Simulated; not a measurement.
# Ni3As3Cr2S2, a composed functional: a self-consistent calculation at fixed positions

Program: an electronic-structure code (development build), plane waves with its own PAW datasets. The cell is a stack of two films. It was generated, and needn't be a real material.

## Input

Lengths are in Å, energies in eV and positions fractional. Keys for the starting density, mixing and convergence are left out.

```yaml
crystal:
  lattice:
    - [3.692673, 0.00139, -0.002233]
    - [1.845131, -3.194311, -0.002153]
    - [-0.01003, 0.005376, 16.582055]
  atoms:
    - { symbol: Ni, position: [0.644973, 0.724172, 0.082937] }
    - { symbol: Ni, position: [0.988096, 0.033946, 0.29879] }
    - { symbol: Ni, position: [0.311007, 0.331373, 0.506729] }
    - { symbol: As, position: [0.964699, 0.047013, 0.136349] }
    - { symbol: As, position: [0.30673, 0.359503, 0.346095] }
    - { symbol: As, position: [0.637489, 0.674055, 0.567134] }
    - { symbol: Cr, position: [0.671095, 0.360193, 0.800393] }
    - { symbol: Cr, position: [0.652184, 0.396749, 0.952666] }
    - { symbol: S, position: [0.339262, 0.082467, 0.868188] }
    - { symbol: S, position: [0.984476, 0.717385, 0.716403] }
kpoints:
  mp_grid: { grid: [6, 6, 1], shift: [0.5, 0.0, 0.0] }
magnetization:
  spin_polarized: false
scf:
  occupations: { method: fermi_dirac }
  lower_state_search: "off"
hamiltonian:
  pseudopotentials: { kind: paw }
  xc: { exchange: { pbe: 0.13, slater: 0.87 }, correlation: lyp }
basis:
  ecutwfc: 420
```

## Result

- Free energy: -39859.2120 eV per cell, -3985.9212 eV per atom (its zero depends on the PAW datasets)
- Energy extrapolated to zero smearing: -39858.9939 eV per cell
- Valence electrons: 139
- k-points at the start of the run: 18
- Spin: not polarised

Electrons near each atom are the smooth valence density's integral over a sphere (radii in Å: Ni 1.38, As 1.40, Cr 1.40, S 1.32). The spheres may overlap, only waves up to 11 Å⁻¹ are summed, and the values aren't ionic charges.

| Atom | Electrons |
|---|---|
| Ni 1 | 17.79 |
| Ni 2 | 17.77 |
| Ni 3 | 17.58 |
| As 4 | 14.07 |
| As 5 | 14.15 |
| As 6 | 13.92 |
| Cr 7 | 13.47 |
| Cr 8 | 13.08 |
| S 9 | 5.46 |
| S 10 | 5.14 |

Long-wave Fourier components of the smooth valence density, as its integral over the cell times exp(-iG·r), in electrons:

| h k l | d, Å | Re | Im |
|---|---|---|---|
| 0 0 1 | 16.582 | 0.27 | -15.2 |
| 0 0 2 | 8.291 | 9.03 | 0.54 |
| 0 0 3 | 5.527 | -8.51 | -0.70 |
| 0 0 4 | 4.146 | -2.75 | -44.8 |
| 0 0 5 | 3.316 | -34.1 | 33.3 |
| 1 0 0 | 3.198 | -8.98 | 13.9 |
| 1 1 0 | 3.196 | 12.2 | -6.11 |
| 0 1 0 | 3.195 | -8.91 | -15.2 |
| 1 0 -1 | 3.141 | 11.3 | 51.3 |
| 1 0 1 | 3.140 | -11.3 | 9.50 |
| 1 1 -1 | 3.139 | 15.4 | -15.9 |
| 0 1 -1 | 3.138 | 8.51 | 32.6 |
| 1 1 1 | 3.138 | 23.9 | -25.4 |
| 0 1 1 | 3.137 | 6.80 | -13.2 |

This state isn't known to be the ground state.
